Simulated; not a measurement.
# BaMg2Li2Si2, r2SCAN0: a self-consistent calculation at fixed positions

Program: an electronic-structure code (development build), plane waves with its own PAW datasets. The cell is a known structure type with other elements put in, at an estimated volume. It was generated, and needn't be a real material.

## Input

Lengths are in Å, energies in eV and positions fractional. Keys for the starting density, mixing and convergence are left out.

```yaml
crystal:
  lattice:
    - [4.608782, 0.0, 0.0]
    - [-2.304391, 3.991323, 0.0]
    - [0.0, -2.660879, 8.716701]
  atoms:
    - { symbol: Ba, position: [0.0, 0.0, 0.0] }
    - { symbol: Mg, position: [0.86435, 0.7287, 0.59305] }
    - { symbol: Mg, position: [0.13565, 0.2713, 0.40695] }
    - { symbol: Li, position: [0.4296, 0.8592, 0.2888] }
    - { symbol: Li, position: [0.5704, 0.1408, 0.7112] }
    - { symbol: Si, position: [0.75706, 0.51412, 0.27118] }
    - { symbol: Si, position: [0.24294, 0.48588, 0.72882] }
kpoints:
  mp_grid: { grid: [3, 3, 1], shift: [0, 0, 0] }
magnetization:
  spin_polarized: false
scf:
  occupations: { method: fermi_dirac }
hamiltonian:
  pseudopotentials: { kind: paw }
  xc: r2scan0
basis:
  ecutwfc: 500
```

## Result

The hybrid ran on the mesh above. Its free energy and density were then corrected to a 5×5×2 mesh, by adding the change that an r2SCAN run showed between the two meshes.

- Free energy: -11507.6622 eV per cell, -1643.9517 eV per atom (its zero depends on the PAW datasets)
- Valence electrons: 44
- k-points at the start of the run: 4
- Spin: not polarised

Electrons near each atom are the smooth valence density's integral over a sphere (radii in Å: Ba 1.40, Mg 1.40, Li 1.40, Si 1.40). The spheres may overlap, only waves up to 11 Å⁻¹ are summed, and the values aren't ionic charges.

| Atom | Electrons |
|---|---|
| Ba 1 | 7.33 |
| Mg 2 | 8.89 |
| Mg 3 | 8.89 |
| Li 4 | 2.76 |
| Li 5 | 2.76 |
| Si 6 | 3.20 |
| Si 7 | 3.20 |

Long-wave Fourier components of the smooth valence density, as its integral over the cell times exp(-iG·r), in electrons:

| h k l | d, Å | Re | Im |
|---|---|---|---|
| 0 0 1 | 8.717 | -9.48 | 0.00 |
| 0 0 2 | 4.358 | 3.34 | 0.00 |
| 1 0 0 | 3.946 | 11.9 | 0.00 |
| 1 -1 0 | 3.946 | 11.9 | 0.00 |
| 0 1 -1 | 3.946 | 11.9 | 0.00 |
| 1 0 -1 | 3.817 | 1.54 | 0.00 |
| 1 -1 1 | 3.817 | 1.54 | 0.00 |
| 0 1 0 | 3.817 | 1.54 | 0.00 |
| 0 1 -2 | 3.407 | -7.90 | 0.00 |
| 1 0 1 | 3.407 | -7.89 | 0.00 |
| 1 -1 -1 | 3.407 | -7.89 | 0.00 |
| 0 1 1 | 3.173 | 0.28 | 0.00 |
| 1 0 -2 | 3.173 | 0.28 | 0.00 |
| 1 -1 2 | 3.173 | 0.28 | 0.00 |

This state isn't known to be the ground state.
